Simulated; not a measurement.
# Co3N5, r2SCAN +U with spin-orbit coupling: a self-consistent calculation at fixed positions

Program: an electronic-structure code (development build), plane waves with its own PAW datasets. The cell is a known structure type with other elements put in, at an estimated volume. It was generated, and needn't be a real material.

## Input

Lengths are in Å, energies in eV and positions fractional. Keys for the starting density, mixing and convergence are left out.

```yaml
crystal:
  lattice:
    - [3.198416, 2.963045, 0.0]
    - [3.198416, -2.963045, 0.0]
    - [0.0, 0.0, -3.144651]
  atoms:
    - { symbol: Co, position: [0.25, 0.25, 0.5], spin: 3, spin_axis: [0.92729, -0.32524, 0.18534] }
    - { symbol: Co, position: [0.75, 0.75, 0.5], spin: 3, spin_axis: [0.92729, -0.32524, 0.18534] }
    - { symbol: "N", position: [0.5, 0.0, 0.0] }
    - { symbol: "N", position: [0.0, 0.5, 0.0] }
    - { symbol: "N", position: [0.5, 0.5, 0.0] }
    - { symbol: Co, position: [0.0, 0.0, 0.0], spin: 3, spin_axis: [0.92729, -0.32524, 0.18534] }
    - { symbol: "N", position: [0.225, 0.775, 0.5] }
    - { symbol: "N", position: [0.775, 0.225, 0.5] }
kpoints:
  mp_grid: { grid: [4, 4, 6], shift: [0.0, 0.0, 0.5] }
magnetization:
  noncollinear: true
  spin_orbit: true
scf:
  occupations: { method: fermi_dirac, width: 0.104 }
hamiltonian:
  pseudopotentials: { kind: paw_fr }
  xc: r2scan
  hubbard:
    projectors: all-electron-ortho-atomic
    sites: [{ species: Co, l: d, u_eff: 6.31 }]
basis:
  ecutwfc: 500
```

## Result

- Free energy: -17289.4305 eV per cell, -2161.1788 eV per atom (its zero depends on the PAW datasets)
- Energy extrapolated to zero smearing: -17289.3730 eV per cell
- Valence electrons: 76
- k-points at the start of the run: 48
- Spin: spinor wavefunctions
- Total spin moment of the cell: about (4.9, -1.7, 1.0) μB

Electrons near each atom are the smooth valence density's integral over a sphere (radii in Å: Co 1.39, N 1.02). The spheres may overlap, only waves up to 11 Å⁻¹ are summed, and the values aren't ionic charges. The spin moments are the program's own, under a smooth weight round each atom that overlaps its neighbours', so an atom can show some of a neighbour's spin and they needn't add up to the total.

| Atom | Electrons | Spin moment (x, y, z), μB |
|---|---|---|
| Co 1 | 17.24 | 2.23, -0.78, 0.45 |
| Co 2 | 17.24 | 2.23, -0.78, 0.45 |
| N 3 | 4.77 | 0.07, -0.02, 0.01 |
| N 4 | 4.77 | 0.07, -0.02, 0.01 |
| N 5 | 4.52 | -0.71, 0.25, -0.14 |
| Co 6 | 17.74 | 2.14, -0.75, 0.43 |
| N 7 | 4.82 | -0.24, 0.08, -0.05 |
| N 8 | 4.82 | -0.24, 0.08, -0.05 |

Eigenvalues of the Hubbard occupation matrices (spin and orbital together):

- Co 1 3d: 0.12 0.13 0.13 0.97 0.98 0.98 0.98 0.98 0.98 0.99
- Co 2 3d: 0.12 0.13 0.13 0.97 0.98 0.98 0.98 0.98 0.98 0.99
- Co 6 3d: 0.11 0.18 0.27 0.95 0.97 0.98 0.98 0.98 0.99 0.99

Long-wave Fourier components of the smooth valence density, as its integral over the cell times exp(-iG·r), in electrons:

| h k l | d, Å | Re | Im |
|---|---|---|---|
| 0 1 0 | 4.347 | 11.7 | 0.00 |
| 1 0 0 | 4.347 | 11.7 | 0.00 |
| 1 1 0 | 3.198 | -9.34 | 0.00 |
| 0 0 1 | 3.145 | -9.38 | 0.00 |
| 1 -1 0 | 2.963 | 27.6 | 0.00 |
| 0 1 1 | 2.548 | 7.72 | 0.00 |
| 0 1 -1 | 2.548 | 7.72 | 0.00 |
| 1 0 1 | 2.548 | 7.72 | 0.00 |
| 1 0 -1 | 2.548 | 7.72 | 0.00 |
| 1 1 1 | 2.242 | 24.0 | 0.00 |
| 1 1 -1 | 2.242 | 24.0 | 0.00 |
| 0 2 0 | 2.174 | -7.68 | 0.00 |
| 2 0 0 | 2.174 | -7.68 | 0.00 |
| 1 -1 1 | 2.156 | -8.01 | 0.00 |

This state isn't known to be the ground state.
